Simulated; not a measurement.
# O12Bi4Ni4, PBE +U: a self-consistent calculation at fixed positions

Program: an electronic-structure code (development build), plane waves with its own PAW datasets. The cell is a known structure type with other elements put in, at an estimated volume. It was generated, and needn't be a real material. It carries a charge of +2 e.

## Input

Lengths are in Å, energies in eV and positions fractional. Keys for the starting density, mixing and convergence are left out.

```yaml
crystal:
  lattice:
    - [5.40452879, 0.0, 0.0]
    - [-5.40452979, 9.36092008, 0.0]
    - [0.0, -3.12030302, 5.14744709]
  atoms:
    - { symbol: O, position: [0.5375, 0.2395, 0.7815] }
    - { symbol: O, position: [0.5375, 0.7395, 0.7815] }
    - { symbol: O, position: [0.3025, 0.42, 0.7815] }
    - { symbol: O, position: [0.3025, 0.92, 0.7815] }
    - { symbol: O, position: [0.9415, 0.122, 0.7815] }
    - { symbol: O, position: [0.9415, 0.622, 0.7815] }
    - { symbol: O, position: [0.4625, 0.2605, 0.2185] }
    - { symbol: O, position: [0.4625, 0.7605, 0.2185] }
    - { symbol: O, position: [0.6975, 0.08, 0.2185] }
    - { symbol: O, position: [0.6975, 0.58, 0.2185] }
    - { symbol: O, position: [0.0585, 0.378, 0.2185] }
    - { symbol: O, position: [0.0585, 0.878, 0.2185] }
    - { symbol: Bi, position: [0.3404, 0.3404, 0.0212] }
    - { symbol: Bi, position: [0.3404, 0.8404, 0.0212] }
    - { symbol: Bi, position: [0.6596, 0.1596, 0.9788] }
    - { symbol: Bi, position: [0.6596, 0.6596, 0.9788] }
    - { symbol: Ni, position: [0.1312, 0.1312, 0.3936] }
    - { symbol: Ni, position: [0.1312, 0.6312, 0.3936] }
    - { symbol: Ni, position: [0.8688, 0.3688, 0.6064] }
    - { symbol: Ni, position: [0.8688, 0.8688, 0.6064] }
kpoints:
  mp_grid: { grid: [4, 3, 4], shift: [0.5, 0.5, 0.5] }
magnetization:
  spin_polarized: true
scf:
  occupations: { method: gaussian, width: 0.2994 }
hamiltonian:
  pseudopotentials: { kind: paw }
  xc: pbe
  hubbard:
    projectors: all-electron-ortho-atomic
    sites: [{ species: Ni, l: d, u_eff: 3.71 }]
total_charge: 2
basis:
  ecutwfc: 420
```

## Result

- Free energy: -79748.7580 eV per cell, -3987.4379 eV per atom (its zero depends on the PAW datasets)
- Energy extrapolated to zero smearing: -79748.6051 eV per cell
- Valence electrons: 202
- k-points at the start of the run: 24
- Spin: collinear

Electrons near each atom are the smooth valence density's integral over a sphere (radii in Å: O 0.95, Bi 1.40, Ni 1.38). The spheres may overlap, only waves up to 11 Å⁻¹ are summed, and the values aren't ionic charges. The spin moments are the program's own, from other spheres that don't overlap.

| Atom | Electrons | Spin moment, μB |
|---|---|---|
| O 1 | 5.71 | 0.03 |
| O 2 | 5.71 | 0.03 |
| O 3 | 5.72 | 0.03 |
| O 4 | 5.72 | 0.03 |
| O 5 | 5.72 | 0.03 |
| O 6 | 5.72 | 0.03 |
| O 7 | 5.71 | 0.03 |
| O 8 | 5.71 | 0.03 |
| O 9 | 5.72 | 0.03 |
| O 10 | 5.72 | 0.03 |
| O 11 | 5.72 | 0.03 |
| O 12 | 5.72 | 0.03 |
| Bi 13 | 13.53 | 0.00 |
| Bi 14 | 13.53 | 0.00 |
| Bi 15 | 13.53 | 0.00 |
| Bi 16 | 13.53 | 0.00 |
| Ni 17 | 16.74 | 1.51 |
| Ni 18 | 16.74 | 1.51 |
| Ni 19 | 16.74 | 1.51 |
| Ni 20 | 16.74 | 1.51 |

Long-wave Fourier components of the smooth valence density, as the integral over the cell of the density times exp(-iG·r), in electrons:

| h k l | d, Å | Re | Im |
|---|---|---|---|
| 0 0 1 | 5.147 | 8.20 | 0.00 |
| 1 -2 0 | 4.479 | 11.4 | 0.00 |
| 1 0 0 | 4.479 | 11.3 | 0.00 |
| 0 2 -1 | 4.479 | 11.3 | 0.00 |
| 0 2 0 | 4.003 | -29.8 | 0.00 |
| 1 -2 1 | 4.003 | -29.8 | 0.00 |
| 1 0 -1 | 4.003 | -29.8 | 0.00 |
| 1 -2 -1 | 2.978 | -68.0 | 0.00 |
| 1 0 1 | 2.978 | -67.9 | 0.00 |
| 0 2 -2 | 2.978 | -67.8 | 0.00 |
| 1 -4 1 | 2.702 | 56.1 | 0.00 |
| 1 2 -1 | 2.702 | 56.0 | 0.00 |
| 2 -2 0 | 2.702 | 56.0 | 0.00 |
| 0 2 1 | 2.578 | -32.6 | 0.00 |

This state isn't known to be the ground state.
